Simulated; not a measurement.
# GePt3, HSE06: a self-consistent calculation at fixed positions

Program: an electronic-structure code (development build), plane waves with its own PAW datasets. The cell is a known structure type with other elements put in, then strained and with its atoms displaced. It was generated, and needn't be a real material.

## Input

Lengths are in Å, energies in eV and positions fractional. Keys for the starting density, mixing and convergence are left out.

```yaml
crystal:
  lattice:
    - [3.941247, 0.01142, 0.018982]
    - [0.01142, 3.93529, -0.005455]
    - [0.018982, -0.005455, 3.921239]
  atoms:
    - { symbol: Ge, position: [0.999538, 0.024575, 0.01342] }
    - { symbol: Pt, position: [0.99264, 0.560152, 0.462206] }
    - { symbol: Pt, position: [0.490414, 0.993019, 0.503674] }
    - { symbol: Pt, position: [0.532615, 0.501893, 0.001557] }
kpoints:
  mp_grid: { grid: [3, 3, 3], shift: [0, 0, 0] }
magnetization:
  spin_polarized: false
scf:
  occupations: { method: fermi_dirac, width: 0.0226 }
hamiltonian:
  pseudopotentials: { kind: paw }
  xc: hse06
basis:
  ecutwfc: 420
```

## Result

The hybrid ran on the mesh above. Its free energy and density were then corrected to a 5×5×5 mesh, by adding the change that a PBE run showed between the two meshes.

- Free energy: -41872.3069 eV per cell, -10468.0767 eV per atom (its zero depends on the PAW datasets)
- Valence electrons: 68
- k-points at the start of the run: 14
- Spin: not polarised

Electrons near each atom are the smooth valence density's integral over a sphere (radii in Å: Ge 1.40, Pt 1.40). The spheres may overlap, only waves up to 11 Å⁻¹ are summed, and the values aren't ionic charges.

| Atom | Electrons |
|---|---|
| Ge 1 | 12.95 |
| Pt 2 | 17.25 |
| Pt 3 | 17.15 |
| Pt 4 | 17.17 |

Long-wave Fourier components of the smooth valence density, as its integral over the cell times exp(-iG·r), in electrons:

| h k l | d, Å | Re | Im |
|---|---|---|---|
| 1 0 0 | 3.941 | -2.08 | 2.56 |
| 0 1 0 | 3.935 | -1.59 | 3.97 |
| 0 0 1 | 3.921 | -2.04 | -3.88 |
| 1 0 1 | 2.793 | -0.36 | -1.06 |
| 1 1 0 | 2.793 | -0.69 | -1.30 |
| 0 1 -1 | 2.781 | -2.80 | -7.16 |
| 1 -1 0 | 2.777 | -0.34 | -4.86 |
| 0 1 1 | 2.774 | -1.28 | -3.58 |
| 1 0 -1 | 2.766 | -0.60 | 5.53 |
| 1 1 1 | 2.280 | 31.1 | -3.74 |
| 1 -1 1 | 2.276 | 29.7 | 3.77 |
| 1 1 -1 | 2.270 | 29.9 | -5.38 |
| 1 -1 -1 | 2.257 | 30.7 | 2.22 |
| 2 0 0 | 1.970 | 25.2 | -1.10 |

This state isn't known to be the ground state.
